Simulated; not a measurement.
# WHg, a composed functional: a self-consistent calculation at fixed positions

Program: an electronic-structure code (development build), plane waves with its own PAW datasets. The cell is a known structure type with other elements put in, at an estimated volume. It was generated, and needn't be a real material.

## Input

Lengths are in Å, energies in eV and positions fractional. Keys for the starting density, mixing and convergence are left out.

```yaml
crystal:
  lattice:
    - [3.323078, 0.0, 0.0]
    - [0.0, 3.323078, 0.0]
    - [0.0, 0.0, 3.323078]
  atoms:
    - { symbol: W, position: [0.5, 0.5, 0.5] }
    - { symbol: Hg, position: [0.0, 0.0, 0.0] }
kpoints:
  mp_grid: { grid: [5, 5, 5], shift: [0.5, 0.5, 0.5] }
magnetization:
  spin_polarized: false
scf:
  occupations: { method: fermi_dirac }
  lower_state_search: "off"
hamiltonian:
  pseudopotentials: { kind: paw }
  xc: { exchange: r2scan, correlation: pbe }
basis:
  ecutwfc: 500
```

## Result

- Free energy: -24218.6666 eV per cell, -12109.3333 eV per atom (its zero depends on the PAW datasets)
- Energy extrapolated to zero smearing: -24218.6439 eV per cell
- Valence electrons: 34
- k-points at the start of the run: 10
- Spin: not polarised

Electrons near each atom are the smooth valence density's integral over a sphere (radii in Å: W 1.40, Hg 1.40). The spheres may overlap, only waves up to 11 Å⁻¹ are summed, and the values aren't ionic charges.

| Atom | Electrons |
|---|---|
| W 1 | 12.16 |
| Hg 2 | 18.88 |

Long-wave Fourier components of the smooth valence density, as its integral over the cell times exp(-iG·r), in electrons:

| h k l | d, Å | Re | Im |
|---|---|---|---|
| 0 0 1 | 3.323 | 5.38 | 0.00 |
| 0 1 0 | 3.323 | 5.38 | 0.00 |
| 1 0 0 | 3.323 | 5.38 | 0.00 |
| 0 1 1 | 2.350 | 14.9 | 0.00 |
| 0 1 -1 | 2.350 | 14.9 | 0.00 |
| 1 0 1 | 2.350 | 14.9 | 0.00 |
| 1 0 -1 | 2.350 | 14.9 | 0.00 |
| 1 1 0 | 2.350 | 14.9 | 0.00 |
| 1 -1 0 | 2.350 | 14.9 | 0.00 |
| 1 1 1 | 1.919 | 3.64 | 0.00 |
| 1 1 -1 | 1.919 | 3.64 | 0.00 |
| 1 -1 1 | 1.919 | 3.64 | 0.00 |
| 1 -1 -1 | 1.919 | 3.64 | 0.00 |
| 0 0 2 | 1.661 | 8.12 | 0.00 |

This state isn't known to be the ground state.
